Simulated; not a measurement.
# Y2O2Br2, r2SCAN: a self-consistent calculation at fixed positions

Program: an electronic-structure code (development build), plane waves with its own PAW datasets. The cell is a slab in vacuum. It was generated, and needn't be a real material.

## Input

Lengths are in Å, energies in eV and positions fractional. Keys for the starting density, mixing and convergence are left out.

```yaml
crystal:
  lattice:
    - [3.94389, 0.0, 0.0]
    - [-0.026383, -4.050896, 0.0]
    - [0.0, 0.0, 21.98270793]
  atoms:
    - { symbol: "Y", position: [0.544522, 0.976838, 0.56278747] }
    - { symbol: "Y", position: [0.014398, 0.486883, 0.44629858] }
    - { symbol: O, position: [0.983807, 0.004269, 0.50778115] }
    - { symbol: O, position: [0.498076, 0.540393, 0.50168554] }
    - { symbol: Br, position: [0.476776, 0.961969, 0.38666756] }
    - { symbol: Br, position: [0.000736, 0.476578, 0.61333244] }
kpoints:
  mp_grid: { grid: [5, 5, 1], shift: [0.5, 0.0, 0.0] }
magnetization:
  spin_polarized: false
scf:
  occupations: { method: cold, width: 0.033 }
  lower_state_search: "off"
hamiltonian:
  pseudopotentials: { kind: paw }
  xc: r2scan
efield:
  axis: 3
  dipole_correction: true
  amplitude: 0.172
basis:
  ecutwfc: 500
```

## Result

- Free energy: -14454.7968 eV per cell, -2409.1328 eV per atom (its zero depends on the PAW datasets)
- Energy extrapolated to zero smearing: -14454.7968 eV per cell
- Valence electrons: 48
- k-points at the start of the run: 13
- Spin: not polarised

Electrons near each atom are the smooth valence density's integral over a sphere (radii in Å: Y 1.40, O 0.95, Br 1.40). The spheres may overlap, only waves up to 11 Å⁻¹ are summed, and the values aren't ionic charges.

| Atom | Electrons |
|---|---|
| Y 1 | 8.88 |
| Y 2 | 8.74 |
| O 3 | 5.72 |
| O 4 | 5.71 |
| Br 5 | 6.16 |
| Br 6 | 6.19 |

Long-wave Fourier components of the smooth valence density, as its integral over the cell times exp(-iG·r), in electrons:

| h k l | d, Å | Re | Im |
|---|---|---|---|
| 0 0 1 | 21.983 | -42.5 | 0.91 |
| 0 0 2 | 10.991 | 28.9 | -1.56 |
| 0 0 3 | 7.328 | -13.7 | 1.80 |
| 0 0 4 | 5.496 | 2.89 | -1.61 |
| 0 0 5 | 4.396 | 1.29 | 1.12 |
| 0 1 0 | 4.051 | 0.06 | 2.04 |
| 0 1 1 | 3.984 | 0.60 | -2.53 |
| 0 1 -1 | 3.984 | -0.48 | -1.22 |
| 1 0 0 | 3.944 | 0.23 | 1.08 |
| 1 0 1 | 3.882 | -1.66 | 0.04 |
| 1 0 -1 | 3.882 | 1.01 | -2.28 |
| 0 1 2 | 3.801 | -0.95 | 0.54 |
| 0 1 -2 | 3.801 | 0.20 | 2.41 |
| 1 0 2 | 3.712 | 2.83 | 1.11 |

This state isn't known to be the ground state.
